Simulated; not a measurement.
# Rb2TeBr6, r2SCAN: a self-consistent calculation at fixed positions

Program: an electronic-structure code (development build), plane waves with its own PAW datasets. The cell is a known structure type with other elements put in, then strained and with its atoms displaced. It was generated, and needn't be a real material.

## Input

Lengths are in Å, energies in eV and positions fractional. Keys for the starting density, mixing and convergence are left out.

```yaml
crystal:
  lattice:
    - [-0.091245, 5.06353, 5.202464]
    - [5.325161, -0.112847, 5.224066]
    - [5.347706, 5.107677, -0.135393]
  atoms:
    - { symbol: Rb, position: [0.257395, 0.245312, 0.230707] }
    - { symbol: Rb, position: [0.752945, 0.779328, 0.737996] }
    - { symbol: Te, position: [0.031557, 0.977207, 0.005955] }
    - { symbol: Br, position: [0.764501, 0.247975, 0.224164] }
    - { symbol: Br, position: [0.23149, 0.762266, 0.23665] }
    - { symbol: Br, position: [0.242951, 0.768762, 0.762091] }
    - { symbol: Br, position: [0.790874, 0.223277, 0.783687] }
    - { symbol: Br, position: [0.248234, 0.261626, 0.743805] }
    - { symbol: Br, position: [0.800092, 0.746838, 0.196351] }
kpoints:
  mp_grid: { grid: [3, 3, 3], shift: [0.0, 0.0, 0.0] }
magnetization:
  spin_polarized: false
scf:
  occupations: { method: gaussian, width: 0.1026 }
  lower_state_search: "off"
hamiltonian:
  pseudopotentials: { kind: paw }
  xc: r2scan
basis:
  ecutwfc: 500
```

## Result

- Free energy: -30315.0633 eV per cell, -3368.3404 eV per atom (its zero depends on the PAW datasets)
- Energy extrapolated to zero smearing: -30315.0633 eV per cell
- Valence electrons: 76
- k-points at the start of the run: 14
- Spin: not polarised

Electrons near each atom are the smooth valence density's integral over a sphere (radii in Å: Rb 1.40, Te 1.40, Br 1.40). The spheres may overlap, only waves up to 11 Å⁻¹ are summed, and the values aren't ionic charges.

| Atom | Electrons |
|---|---|
| Rb 1 | 7.44 |
| Rb 2 | 7.44 |
| Te 3 | 14.52 |
| Br 4 | 6.15 |
| Br 5 | 6.41 |
| Br 6 | 6.22 |
| Br 7 | 6.31 |
| Br 8 | 6.14 |
| Br 9 | 6.22 |

Long-wave Fourier components of the smooth valence density, as its integral over the cell times exp(-iG·r), in electrons:

| h k l | d, Å | Re | Im |
|---|---|---|---|
| 0 0 1 | 6.157 | 18.6 | -0.08 |
| 0 1 0 | 6.126 | 16.5 | 1.56 |
| 1 0 0 | 6.085 | 17.7 | -2.98 |
| 1 1 1 | 5.949 | 15.0 | -1.52 |
| 0 1 1 | 5.381 | 10.2 | 2.69 |
| 1 1 0 | 5.278 | 10.5 | 1.56 |
| 1 0 1 | 5.140 | 10.5 | -1.94 |
| 1 0 -1 | 3.809 | 14.2 | -0.08 |
| 1 -1 0 | 3.742 | 12.9 | -3.47 |
| 0 1 -1 | 3.740 | 13.4 | 0.22 |
| 1 2 1 | 3.728 | 13.1 | 0.11 |
| 1 1 2 | 3.692 | 13.5 | 2.03 |
| 2 1 1 | 3.628 | 13.4 | -1.73 |
| 1 -1 -1 | 3.247 | 12.3 | -3.78 |

This state isn't known to be the ground state.
